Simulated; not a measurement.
# Fe4B2O8, a composed functional: a self-consistent calculation at fixed positions

Program: an electronic-structure code (development build), plane waves with its own PAW datasets. The cell is a known structure type with other elements put in, at an estimated volume. It was generated, and needn't be a real material.

## Input

Lengths are in Å, energies in eV and positions fractional. Keys for the starting density, mixing and convergence are left out.

```yaml
crystal:
  lattice:
    - [0.0, 3.94289396, 3.94289396]
    - [3.94289396, 0.0, 3.94289396]
    - [3.94289396, 3.94289396, 0.0]
  atoms:
    - { symbol: Fe, position: [0.625, 0.625, 0.625] }
    - { symbol: Fe, position: [0.125, 0.625, 0.625] }
    - { symbol: Fe, position: [0.625, 0.625, 0.125] }
    - { symbol: Fe, position: [0.625, 0.125, 0.625] }
    - { symbol: B, position: [0.0, 0.0, 0.0] }
    - { symbol: B, position: [0.25, 0.25, 0.25] }
    - { symbol: O, position: [0.3654, 0.3654, 0.3654] }
    - { symbol: O, position: [0.3462, 0.8846, 0.8846] }
    - { symbol: O, position: [0.3654, 0.3654, 0.9038] }
    - { symbol: O, position: [0.8846, 0.3462, 0.8846] }
    - { symbol: O, position: [0.9038, 0.3654, 0.3654] }
    - { symbol: O, position: [0.8846, 0.8846, 0.8846] }
    - { symbol: O, position: [0.3654, 0.9038, 0.3654] }
    - { symbol: O, position: [0.8846, 0.8846, 0.3462] }
kpoints:
  mp_grid: { grid: [4, 4, 4], shift: [0.0, 0.0, 0.0] }
magnetization:
  spin_polarized: false
scf:
  occupations: { method: cold, width: 0.268 }
  lower_state_search: "off"
hamiltonian:
  pseudopotentials: { kind: paw }
  xc: { exchange: { rpw86: 0.7, pbe: 0.3 }, correlation: pbe }
basis:
  ecutwfc: 420
```

## Result

- Free energy: -22877.7536 eV per cell, -1634.1253 eV per atom (its zero depends on the PAW datasets)
- Energy extrapolated to zero smearing: -22877.7613 eV per cell
- Valence electrons: 118
- k-points at the start of the run: 8
- Spin: not polarised

Electrons near each atom are the smooth valence density's integral over a sphere (radii in Å: Fe 1.40, B 1.15, O 0.95). The spheres may overlap, only waves up to 11 Å⁻¹ are summed, and the values aren't ionic charges.

| Atom | Electrons |
|---|---|
| Fe 1 | 16.04 |
| Fe 2 | 16.04 |
| Fe 3 | 16.04 |
| Fe 4 | 16.04 |
| B 5 | 3.81 |
| B 6 | 3.81 |
| O 7 | 5.74 |
| O 8 | 5.74 |
| O 9 | 5.74 |
| O 10 | 5.74 |
| O 11 | 5.74 |
| O 12 | 5.74 |
| O 13 | 5.74 |
| O 14 | 5.74 |

Long-wave Fourier components of the smooth valence density, as its integral over the cell times exp(-iG·r), in electrons:

| h k l | d, Å | Re | Im |
|---|---|---|---|
| 0 0 1 | 4.553 | -14.5 | 14.5 |
| 0 1 0 | 4.553 | -14.5 | 14.5 |
| 1 0 0 | 4.553 | -14.5 | 14.5 |
| 1 1 1 | 4.553 | -14.5 | -14.5 |
| 0 1 -1 | 2.788 | 2.41 | 0.00 |
| 1 0 -1 | 2.788 | 2.41 | 0.00 |
| 1 1 2 | 2.788 | 2.41 | 0.00 |
| 1 2 1 | 2.788 | 2.41 | 0.00 |
| 1 -1 0 | 2.788 | 2.41 | 0.00 |
| 2 1 1 | 2.788 | 2.41 | 0.00 |
| 0 1 2 | 2.378 | 15.2 | 15.2 |
| 0 2 1 | 2.378 | 15.2 | 15.2 |
| 1 0 2 | 2.378 | 15.2 | 15.2 |
| 1 1 -1 | 2.378 | 15.2 | -15.2 |

This state isn't known to be the ground state.
